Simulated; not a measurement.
# C2K2Pd, PBE0: a self-consistent calculation at fixed positions

Program: an electronic-structure code (development build), plane waves with its own PAW datasets. The cell is a known structure type with other elements put in, at an estimated volume. It was generated, and needn't be a real material.

## Input

Lengths are in Å, energies in eV and positions fractional. Keys for the starting density, mixing and convergence are left out.

```yaml
crystal:
  lattice:
    - [2.596167, 4.496692, 0.0]
    - [-2.596167, 4.496692, 0.0]
    - [0.0, 0.0, 5.125177]
  atoms:
    - { symbol: C, position: [0.0, 0.0, 0.3809] }
    - { symbol: C, position: [0.0, 0.0, 0.6191] }
    - { symbol: K, position: [0.3333, 0.3334, 0.2775] }
    - { symbol: K, position: [0.6667, 0.6666, 0.7225] }
    - { symbol: Pd, position: [0.0, 0.0, 0.0] }
kpoints:
  mp_grid: { grid: [3, 3, 2], shift: [0, 0, 0] }
magnetization:
  spin_polarized: false
scf:
  occupations: { method: gaussian, width: 0.0311 }
hamiltonian:
  pseudopotentials: { kind: paw }
  xc: pbe0
basis:
  ecutwfc: 420
```

## Result

The hybrid ran on the mesh above. Its free energy and density were then corrected to a 4×4×4 mesh, by adding the change that a PBE run showed between the two meshes.

- Free energy: -10554.5970 eV per cell, -2110.9194 eV per atom (its zero depends on the PAW datasets)
- Valence electrons: 44
- k-points at the start of the run: 8
- Spin: not polarised

Electrons near each atom are the smooth valence density's integral over a sphere (radii in Å: C 1.06, K 1.40, Pd 1.40). The spheres may overlap, only waves up to 11 Å⁻¹ are summed, and the values aren't ionic charges.

| Atom | Electrons |
|---|---|
| C 1 | 4.43 |
| C 2 | 4.43 |
| K 3 | 7.84 |
| K 4 | 7.84 |
| Pd 5 | 17.74 |

Long-wave Fourier components of the smooth valence density, as its integral over the cell times exp(-iG·r), in electrons:

| h k l | d, Å | Re | Im |
|---|---|---|---|
| 0 0 1 | 5.125 | 8.08 | 0.00 |
| 0 1 0 | 4.497 | 14.7 | 0.00 |
| 1 1 0 | 4.497 | 14.7 | 0.00 |
| 1 0 0 | 4.497 | 14.7 | 0.00 |
| 0 1 1 | 3.380 | 0.26 | 0.00 |
| 0 1 -1 | 3.380 | 19.4 | 0.00 |
| 1 1 1 | 3.380 | 19.4 | 0.00 |
| 1 1 -1 | 3.380 | 0.25 | 0.00 |
| 1 0 1 | 3.380 | 0.25 | 0.00 |
| 1 0 -1 | 3.380 | 19.4 | 0.00 |
| 1 2 0 | 2.596 | 22.7 | 0.00 |
| 1 -1 0 | 2.596 | 22.7 | 0.00 |
| 2 1 0 | 2.596 | 22.7 | 0.00 |
| 0 0 2 | 2.563 | 2.42 | 0.00 |

This state isn't known to be the ground state.
